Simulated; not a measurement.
# F6TiK2, PBE: a self-consistent calculation at fixed positions

Program: an electronic-structure code (development build), plane waves with its own PAW datasets. The cell is strained, with displaced atoms. It was generated, and needn't be a real material.

## Input

Lengths are in Å, energies in eV and positions fractional. Keys for the starting density, mixing and convergence are left out.

```yaml
crystal:
  lattice:
    - [5.737316, -0.08939, -0.021869]
    - [-2.946072, 4.975737, 0.0556]
    - [-0.017817, 0.042018, 4.814493]
  atoms:
    - { symbol: F, position: [0.158056, 0.831469, 0.24361] }
    - { symbol: F, position: [0.164964, 0.319776, 0.250798] }
    - { symbol: F, position: [0.690489, 0.839842, 0.242583] }
    - { symbol: F, position: [0.859148, 0.161378, 0.755945] }
    - { symbol: F, position: [0.308238, 0.153088, 0.738878] }
    - { symbol: F, position: [0.859012, 0.700754, 0.748429] }
    - { symbol: Ti, position: [0.98653, 0.004153, 0.00597] }
    - { symbol: K, position: [0.32879, 0.676383, 0.687698] }
    - { symbol: K, position: [0.656886, 0.339202, 0.294755] }
kpoints:
  mp_grid: { grid: [4, 4, 4], shift: [0.0, 0.5, 0.5] }
magnetization:
  spin_polarized: false
scf:
  occupations: { method: fermi_dirac }
  lower_state_search: "off"
hamiltonian:
  pseudopotentials: { kind: paw }
  xc: pbe
basis:
  ecutwfc: 420
```

## Result

- Free energy: -10437.3486 eV per cell, -1159.7054 eV per atom (its zero depends on the PAW datasets)
- Energy extrapolated to zero smearing: -10437.3486 eV per cell
- Valence electrons: 72
- k-points at the start of the run: 32
- Spin: not polarised

Electrons near each atom are the smooth valence density's integral over a sphere (radii in Å: F 0.96, Ti 1.40, K 1.40). The spheres may overlap, only waves up to 11 Å⁻¹ are summed, and the values aren't ionic charges.

| Atom | Electrons |
|---|---|
| F 1 | 6.67 |
| F 2 | 6.68 |
| F 3 | 6.71 |
| F 4 | 6.70 |
| F 5 | 6.68 |
| F 6 | 6.68 |
| Ti 7 | 11.75 |
| K 8 | 7.83 |
| K 9 | 7.82 |

Long-wave Fourier components of the smooth valence density, as its integral over the cell times exp(-iG·r), in electrons:

| h k l | d, Å | Re | Im |
|---|---|---|---|
| 1 -1 0 | 5.026 | 12.1 | 0.44 |
| 0 1 0 | 4.929 | 11.6 | 0.71 |
| 1 0 0 | 4.891 | 12.5 | -0.65 |
| 0 0 1 | 4.814 | 4.93 | -0.57 |
| 1 -1 -1 | 3.503 | 9.99 | 1.58 |
| 0 1 1 | 3.474 | 9.36 | 1.17 |
| 1 -1 1 | 3.450 | 8.66 | 0.65 |
| 1 0 1 | 3.436 | 10.9 | 3.29 |
| 1 0 -1 | 3.426 | 8.81 | 0.39 |
| 0 1 -1 | 3.414 | 9.95 | -1.65 |
| 1 -2 0 | 2.890 | 6.10 | 2.40 |
| 2 -1 0 | 2.868 | 6.24 | 3.28 |
| 1 1 0 | 2.813 | 6.24 | 1.20 |
| 2 -2 0 | 2.513 | -12.0 | 1.82 |

This state isn't known to be the ground state.
